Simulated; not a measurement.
# ZnAl2Se4, PBEsol with spin-orbit coupling: a self-consistent calculation at fixed positions

Program: an electronic-structure code (development build), plane waves with its own PAW datasets. The cell is strained, with displaced atoms. It was generated, and needn't be a real material.

## Input

Lengths are in Å, energies in eV and positions fractional. Keys for the starting density, mixing and convergence are left out.

```yaml
crystal:
  lattice:
    - [-0.045174, 5.385635, 0.027488]
    - [5.550273, -0.045174, -0.00609]
    - [2.75858, 2.643007, -5.490369]
  atoms:
    - { symbol: Zn, position: [0.986145, 0.065373, 0.993838] }
    - { symbol: Al, position: [0.733826, 0.286387, 0.465146] }
    - { symbol: Se, position: [0.43517, 0.426946, 0.736584] }
    - { symbol: Se, position: [0.622975, 0.100887, 0.259044] }
    - { symbol: Se, position: [0.81553, 0.826971, 0.77601] }
    - { symbol: Se, position: [0.074813, 0.656714, 0.237474] }
    - { symbol: Al, position: [0.525533, 0.494318, 0.981372] }
kpoints:
  mp_grid: { grid: [4, 4, 3], shift: [0.5, 0.0, 0.0] }
magnetization:
  noncollinear: true
  spin_orbit: true
scf:
  occupations: { method: fermi_dirac }
hamiltonian:
  pseudopotentials: { kind: paw_fr }
  xc: pbesol
basis:
  ecutwfc: 420
```

## Result

- Free energy: -26029.1304 eV per cell, -3718.4472 eV per atom (its zero depends on the PAW datasets)
- Energy extrapolated to zero smearing: -26029.1304 eV per cell
- Valence electrons: 82
- k-points at the start of the run: 24
- Spin: spinor wavefunctions, with every site's spin moment under 0.01 μB

Electrons near each atom are the smooth valence density's integral over a sphere (radii in Å: Zn 1.40, Al 1.40, Se 1.40). The spheres may overlap, only waves up to 11 Å⁻¹ are summed, and the values aren't ionic charges.

| Atom | Electrons |
|---|---|
| Zn 1 | 11.51 |
| Al 2 | 2.40 |
| Se 3 | 15.37 |
| Se 4 | 15.37 |
| Se 5 | 15.31 |
| Se 6 | 15.18 |
| Al 7 | 3.14 |

Long-wave Fourier components of the smooth valence density, as its integral over the cell times exp(-iG·r), in electrons:

| h k l | d, Å | Re | Im |
|---|---|---|---|
| 0 0 1 | 5.501 | 12.0 | 0.12 |
| 0 1 1 | 4.959 | 6.20 | -8.02 |
| 0 1 0 | 4.951 | 4.97 | 3.95 |
| 1 0 0 | 4.856 | 3.90 | 13.0 |
| 1 0 1 | 4.818 | 8.82 | -8.03 |
| 1 -1 0 | 3.897 | 9.93 | -0.27 |
| 1 1 1 | 3.833 | 12.5 | 2.11 |
| 1 -1 -1 | 3.193 | 13.9 | -40.3 |
| 1 -1 1 | 3.167 | 5.08 | 47.8 |
| 1 1 0 | 3.153 | 6.31 | 36.8 |
| 1 1 2 | 3.136 | 11.1 | -44.1 |
| 0 1 2 | 3.062 | 7.94 | -5.09 |
| 0 1 -1 | 3.057 | 10.3 | 7.43 |
| 1 0 -1 | 3.045 | 13.5 | 9.20 |

This state isn't known to be the ground state.
